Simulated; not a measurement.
# Li2N4Si4Ca2Tl6, PBE: a self-consistent calculation at fixed positions

Program: an electronic-structure code (development build), plane waves with its own PAW datasets. The cell is a stack of two films. It was generated, and needn't be a real material.

## Input

Lengths are in Å, energies in eV and positions fractional. Keys for the starting density, mixing and convergence are left out.

```yaml
crystal:
  lattice:
    - [5.108193, -0.18464, -0.128048]
    - [0.183885, -5.149922, 0.0733]
    - [-0.359484, -0.206629, 13.676189]
  atoms:
    - { symbol: Li, position: [0.273369, 0.398563, 0.075158] }
    - { symbol: Li, position: [0.725099, 0.700131, 0.268907] }
    - { symbol: "N", position: [0.450072, 0.872068, 0.089912] }
    - { symbol: "N", position: [0.009968, 0.124695, 0.258995] }
    - { symbol: "N", position: [0.02729, 0.870081, 0.094385] }
    - { symbol: "N", position: [0.458923, 0.139932, 0.253085] }
    - { symbol: Si, position: [0.739117, 0.190908, 0.133301] }
    - { symbol: Si, position: [0.221631, 0.468621, 0.284282] }
    - { symbol: Si, position: [0.727943, 0.60534, 0.043907] }
    - { symbol: Si, position: [0.284304, 0.846761, 0.200032] }
    - { symbol: Ca, position: [0.013636, 0.136585, 0.432098] }
    - { symbol: Ca, position: [0.032423, 0.117013, 0.744164] }
    - { symbol: Tl, position: [0.556742, 0.124728, 0.573488] }
    - { symbol: Tl, position: [0.542544, 0.140077, 0.891465] }
    - { symbol: Tl, position: [0.029221, 0.592077, 0.580769] }
    - { symbol: Tl, position: [0.022356, 0.652392, 0.901244] }
    - { symbol: Tl, position: [0.555691, 0.635701, 0.424291] }
    - { symbol: Tl, position: [0.529509, 0.587339, 0.752122] }
kpoints:
  mp_grid: { grid: [4, 4, 2], shift: [0.0, 0.0, 0.0] }
magnetization:
  spin_polarized: false
scf:
  occupations: { method: fermi_dirac }
  lower_state_search: "off"
hamiltonian:
  pseudopotentials: { kind: paw }
  xc: pbe
basis:
  ecutwfc: 420
```

## Result

- Free energy: -76782.7576 eV per cell, -4265.7088 eV per atom (its zero depends on the PAW datasets)
- Energy extrapolated to zero smearing: -76782.6361 eV per cell
- Valence electrons: 140
- k-points at the start of the run: 20
- Spin: not polarised

Electrons near each atom are the smooth valence density's integral over a sphere (radii in Å: Li 1.40, N 1.02, Si 1.40, Ca 1.40, Tl 1.40). The spheres may overlap, only waves up to 11 Å⁻¹ are summed, and the values aren't ionic charges.

| Atom | Electrons |
|---|---|
| Li 1 | 2.62 |
| Li 2 | 2.87 |
| N 3 | 4.79 |
| N 4 | 4.66 |
| N 5 | 4.66 |
| N 6 | 4.68 |
| Si 7 | 3.19 |
| Si 8 | 3.45 |
| Si 9 | 3.37 |
| Si 10 | 4.52 |
| Ca 11 | 8.50 |
| Ca 12 | 8.41 |
| Tl 13 | 11.31 |
| Tl 14 | 11.27 |
| Tl 15 | 11.30 |
| Tl 16 | 11.37 |
| Tl 17 | 11.37 |
| Tl 18 | 11.28 |

Long-wave Fourier components of the smooth valence density, as its integral over the cell times exp(-iG·r), in electrons:

| h k l | d, Å | Re | Im |
|---|---|---|---|
| 0 0 1 | 13.658 | -5.78 | 8.86 |
| 0 0 2 | 6.829 | 1.57 | 4.02 |
| 0 1 0 | 5.138 | 1.92 | 2.34 |
| 1 0 0 | 5.093 | -4.53 | 2.65 |
| 0 1 1 | 4.861 | 5.37 | -3.10 |
| 1 0 -1 | 4.857 | 4.29 | -2.86 |
| 0 1 -1 | 4.759 | 4.84 | 14.5 |
| 1 0 1 | 4.691 | -3.47 | -3.82 |
| 0 0 3 | 4.553 | -12.3 | 3.62 |
| 1 0 -2 | 4.190 | 5.70 | 6.66 |
| 0 1 2 | 4.170 | -1.52 | 1.11 |
| 0 1 -2 | 4.044 | -3.83 | 10.8 |
| 1 0 2 | 3.983 | -1.42 | 1.72 |
| 1 1 0 | 3.757 | -0.62 | 3.32 |

This state isn't known to be the ground state.
